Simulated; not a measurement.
# OH2, PBE: a self-consistent calculation at fixed positions

Program: an electronic-structure code (development build), plane waves with its own PAW datasets. The system is an isolated atom, molecule or cluster in a periodic box.

## Input

Lengths are in Å, energies in eV and positions fractional. Keys for the starting density, mixing and convergence are left out.

```yaml
crystal:
  lattice:
    - [11.410285, 0.0, 0.0]
    - [0.0, 11.725965, 0.0]
    - [0.0, 0.0, 11.381292]
  atoms:
    - { symbol: O, position: [0.46461778, 0.498369542, 0.533992357] }
    - { symbol: H, position: [0.53538222, 0.452109597, 0.534198633] }
    - { symbol: H, position: [0.46645254, 0.547890403, 0.465801367] }
kpoints:
  mp_grid: { grid: [1, 1, 1], shift: [0.0, 0.0, 0.0] }
magnetization:
  spin_polarized: false
scf:
  occupations: { method: fermi_dirac }
  lower_state_search: "off"
hamiltonian:
  pseudopotentials: { kind: paw }
  xc: pbe
basis:
  ecutwfc: 420
```

## Result

- Free energy: -599.2093 eV per cell, -199.7364 eV per atom (its zero depends on the PAW datasets)
- Energy extrapolated to zero smearing: -599.2093 eV per cell
- Valence electrons: 8
- k-points at the start of the run: 1
- Spin: not polarised

Electrons near each atom are the smooth valence density's integral over a sphere (radii in Å: O 0.95, H 0.66). The spheres may overlap, only waves up to 11 Å⁻¹ are summed, and the values aren't ionic charges.

| Atom | Electrons |
|---|---|
| O 1 | 5.95 |
| H 2 | 1.03 |
| H 3 | 1.04 |

Long-wave Fourier components of the smooth valence density, as its integral over the cell times exp(-iG·r), in electrons:

| h k l | d, Å | Re | Im |
|---|---|---|---|
| 0 1 0 | 11.726 | -7.73 | -0.07 |
| 1 0 0 | 11.410 | -7.59 | -1.41 |
| 0 0 1 | 11.381 | -7.60 | 1.37 |
| 1 1 0 | 8.178 | 7.38 | 1.44 |
| 1 -1 0 | 8.178 | 7.30 | 1.32 |
| 0 1 1 | 8.167 | 7.41 | -1.26 |
| 0 1 -1 | 8.167 | 7.29 | 1.40 |
| 1 0 1 | 8.058 | 7.45 | 0.05 |
| 1 0 -1 | 8.058 | 6.97 | 2.64 |
| 1 1 1 | 6.641 | -7.31 | -0.11 |
| 1 1 -1 | 6.641 | -6.72 | -2.63 |
| 1 -1 1 | 6.641 | -7.12 | 0.02 |
| 1 -1 -1 | 6.641 | -6.77 | -2.52 |
| 0 2 0 | 5.863 | 7.00 | 0.12 |

This state isn't known to be the ground state.
